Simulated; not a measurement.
# Se2ScRb, r2SCAN: a self-consistent calculation at fixed positions

Program: an electronic-structure code (development build), plane waves with its own PAW datasets. The cell is a known structure type with other elements put in, at an estimated volume, with no exact symmetry. It was generated, and needn't be a real material.

## Input

Lengths are in Å, energies in eV and positions fractional. Keys for the starting density, mixing and convergence are left out.

```yaml
crystal:
  lattice:
    - [2.04174507, 3.56823722, -0.00694149]
    - [-2.05085906, 3.5734987, -0.00048454]
    - [-0.00901569, -2.38858222, 7.6275647]
  atoms:
    - { symbol: Se, position: [0.133366, 0.319257, 0.709539] }
    - { symbol: Se, position: [0.798123, 0.675992, 0.290519] }
    - { symbol: Sc, position: [0.547871, 0.525678, 0.501295] }
    - { symbol: Rb, position: [0.943291, 0.982707, 0.026479] }
kpoints:
  mp_grid: { grid: [5, 5, 3], shift: [0.5, 0.0, 0.0] }
magnetization:
  spin_polarized: false
scf:
  occupations: { method: gaussian, width: 0.0118 }
  lower_state_search: "off"
hamiltonian:
  pseudopotentials: { kind: paw }
  xc: r2scan
basis:
  ecutwfc: 500
```

## Result

- Free energy: -16381.1992 eV per cell, -4095.2998 eV per atom (its zero depends on the PAW datasets)
- Energy extrapolated to zero smearing: -16381.1992 eV per cell
- Valence electrons: 52
- k-points at the start of the run: 38
- Spin: not polarised

Electrons near each atom are the smooth valence density's integral over a sphere (radii in Å: Se 1.40, Sc 1.40, Rb 1.40). The spheres may overlap, only waves up to 11 Å⁻¹ are summed, and the values aren't ionic charges.

| Atom | Electrons |
|---|---|
| Se 1 | 15.14 |
| Se 2 | 15.17 |
| Sc 3 | 9.44 |
| Rb 4 | 7.53 |

Long-wave Fourier components of the smooth valence density, as its integral over the cell times exp(-iG·r), in electrons:

| h k l | d, Å | Re | Im |
|---|---|---|---|
| 0 0 1 | 7.625 | -9.72 | -1.19 |
| 0 0 2 | 3.812 | -9.52 | -1.86 |
| 1 1 -1 | 3.529 | 2.16 | 7.10 |
| 0 1 0 | 3.514 | -12.5 | 1.53 |
| 1 0 0 | 3.503 | 9.71 | 6.43 |
| 1 1 0 | 3.407 | -12.5 | -6.36 |
| 0 1 -1 | 3.393 | -6.59 | -0.01 |
| 1 0 -1 | 3.391 | -11.6 | -4.52 |
| 1 1 -2 | 3.032 | 28.0 | 4.88 |
| 0 1 1 | 3.021 | 32.1 | -0.97 |
| 1 0 1 | 3.009 | 25.4 | 2.26 |
| 1 1 1 | 2.812 | 4.84 | 5.42 |
| 1 0 -2 | 2.808 | -2.88 | 4.10 |
| 0 1 -2 | 2.805 | 14.7 | 2.73 |

This state isn't known to be the ground state.
